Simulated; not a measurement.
# Rh2TbIr2, PBE: a self-consistent calculation at fixed positions

Program: an electronic-structure code (development build), plane waves with its own PAW datasets. The cell is a known structure type with other elements put in, then strained and with its atoms displaced. It was generated, and needn't be a real material.

## Input

Lengths are in Å, energies in eV and positions fractional. Keys for the starting density, mixing and convergence are left out.

```yaml
crystal:
  lattice:
    - [-0.031619, 3.994269, -0.005785]
    - [4.155422, -0.031619, 0.042414]
    - [2.009632, 1.988454, -5.003316]
  atoms:
    - { symbol: Rh, position: [0.737573, 0.242507, 0.489225] }
    - { symbol: Rh, position: [0.277091, 0.753739, 0.500721] }
    - { symbol: Tb, position: [0.996947, 0.953268, 0.99042] }
    - { symbol: Ir, position: [0.376547, 0.409191, 0.222205] }
    - { symbol: Ir, position: [0.611808, 0.619437, 0.757101] }
kpoints:
  mp_grid: { grid: [5, 5, 4], shift: [0.0, 0.5, 0.5] }
magnetization:
  spin_polarized: true
scf:
  occupations: { method: methfessel_paxton, width: 0.1589 }
hamiltonian:
  pseudopotentials: { kind: paw }
  xc: pbe
basis:
  ecutwfc: 420
```

## Result

- Free energy: -46619.8162 eV per cell, -9323.9632 eV per atom (its zero depends on the PAW datasets)
- Energy extrapolated to zero smearing: -46619.8191 eV per cell
- Valence electrons: 87
- k-points at the start of the run: 50
- Spin: collinear
- Total spin moment of the cell: about 5.9 μB

Electrons near each atom are the smooth valence density's integral over a sphere (radii in Å: Rh 1.40, Tb 1.40, Ir 1.40). The spheres may overlap, only waves up to 11 Å⁻¹ are summed, and the values aren't ionic charges. The spin moments are the program's own, from other spheres that don't overlap.

| Atom | Electrons | Spin moment, μB |
|---|---|---|
| Rh 1 | 16.75 | -0.01 |
| Rh 2 | 16.82 | -0.02 |
| Tb 3 | 16.81 | 5.90 |
| Ir 4 | 16.49 | -0.01 |
| Ir 5 | 16.59 | -0.01 |

Long-wave Fourier components of the smooth valence density, as its integral over the cell times exp(-iG·r), in electrons:

| h k l | d, Å | Re | Im |
|---|---|---|---|
| 0 0 1 | 5.021 | -10.0 | 0.22 |
| 0 1 0 | 3.867 | -5.18 | 5.71 |
| 0 1 1 | 3.811 | -5.89 | 5.07 |
| 1 0 1 | 3.715 | -0.43 | -0.79 |
| 1 0 0 | 3.708 | -7.24 | -0.24 |
| 1 -1 0 | 2.902 | 9.04 | 0.60 |
| 1 1 1 | 2.857 | 8.94 | 4.30 |
| 0 1 -1 | 2.633 | 18.9 | 1.00 |
| 0 1 2 | 2.581 | 21.9 | 4.65 |
| 1 0 2 | 2.569 | 15.8 | 2.91 |
| 1 0 -1 | 2.562 | 21.4 | -0.84 |
| 1 -1 1 | 2.530 | 30.7 | -1.99 |
| 0 0 2 | 2.510 | 11.9 | 0.23 |
| 1 1 0 | 2.496 | 29.7 | 2.26 |

This state isn't known to be the ground state. An open f shell has many self-consistent states, and a run often ends in a higher one.
